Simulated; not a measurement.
# Zr3Ru3As3, PBEsol with spin-orbit coupling: a self-consistent calculation at fixed positions

Program: an electronic-structure code (development build), plane waves with its own PAW datasets. The cell is a known structure type with other elements put in, at an estimated volume. It was generated, and needn't be a real material.

## Input

Lengths are in Å, energies in eV and positions fractional. Keys for the starting density, mixing and convergence are left out.

```yaml
crystal:
  lattice:
    - [6.690242, 0.0, 0.0]
    - [-3.345121, 5.793921, 0.0]
    - [0.0, 0.0, 3.710925]
  atoms:
    - { symbol: Zr, position: [0.594, 0.0, 0.5] }
    - { symbol: Zr, position: [0.406, 0.406, 0.5] }
    - { symbol: Zr, position: [0.0, 0.594, 0.5] }
    - { symbol: Ru, position: [0.257, 0.0, 0.0] }
    - { symbol: Ru, position: [0.743, 0.743, 0.0] }
    - { symbol: Ru, position: [0.0, 0.257, 0.0] }
    - { symbol: As, position: [0.0, 0.0, 0.5] }
    - { symbol: As, position: [0.3333, 0.6667, 0.0] }
    - { symbol: As, position: [0.6667, 0.3333, 0.0] }
kpoints:
  mp_grid: { grid: [3, 3, 5], shift: [0.0, 0.0, 0.0] }
magnetization:
  noncollinear: true
  spin_orbit: true
scf:
  occupations: { method: fermi_dirac }
hamiltonian:
  pseudopotentials: { kind: paw_fr }
  xc: pbesol
basis:
  ecutwfc: 420
```

## Result

- Free energy: -44289.9281 eV per cell, -4921.1031 eV per atom (its zero depends on the PAW datasets)
- Energy extrapolated to zero smearing: -44289.8094 eV per cell
- Valence electrons: 129
- k-points at the start of the run: 12
- Spin: spinor wavefunctions, with every site's spin moment under 0.01 μB

Electrons near each atom are the smooth valence density's integral over a sphere (radii in Å: Zr 1.40, Ru 1.40, As 1.40). The spheres may overlap, only waves up to 11 Å⁻¹ are summed, and the values aren't ionic charges.

| Atom | Electrons |
|---|---|
| Zr 1 | 10.18 |
| Zr 2 | 10.18 |
| Zr 3 | 10.18 |
| Ru 4 | 15.39 |
| Ru 5 | 15.39 |
| Ru 6 | 15.39 |
| As 7 | 14.74 |
| As 8 | 14.68 |
| As 9 | 14.68 |

Long-wave Fourier components of the smooth valence density, as its integral over the cell times exp(-iG·r), in electrons:

| h k l | d, Å | Re | Im |
|---|---|---|---|
| 0 1 0 | 5.794 | 6.23 | 0.00 |
| 1 0 0 | 5.794 | 6.23 | 0.00 |
| 1 -1 0 | 5.794 | 6.22 | 0.00 |
| 0 0 1 | 3.711 | 23.4 | 0.00 |
| 1 1 0 | 3.345 | 12.1 | -8.63 |
| 1 -2 0 | 3.345 | 12.1 | -8.63 |
| 2 -1 0 | 3.345 | 12.1 | 8.63 |
| 0 1 1 | 3.125 | -7.40 | 0.00 |
| 0 1 -1 | 3.125 | -7.40 | 0.00 |
| 1 0 1 | 3.125 | -7.40 | 0.00 |
| 1 0 -1 | 3.125 | -7.40 | 0.00 |
| 1 -1 1 | 3.125 | -7.41 | 0.00 |
| 1 -1 -1 | 3.125 | -7.41 | 0.00 |
| 0 2 0 | 2.897 | 0.57 | 0.00 |

This state isn't known to be the ground state.
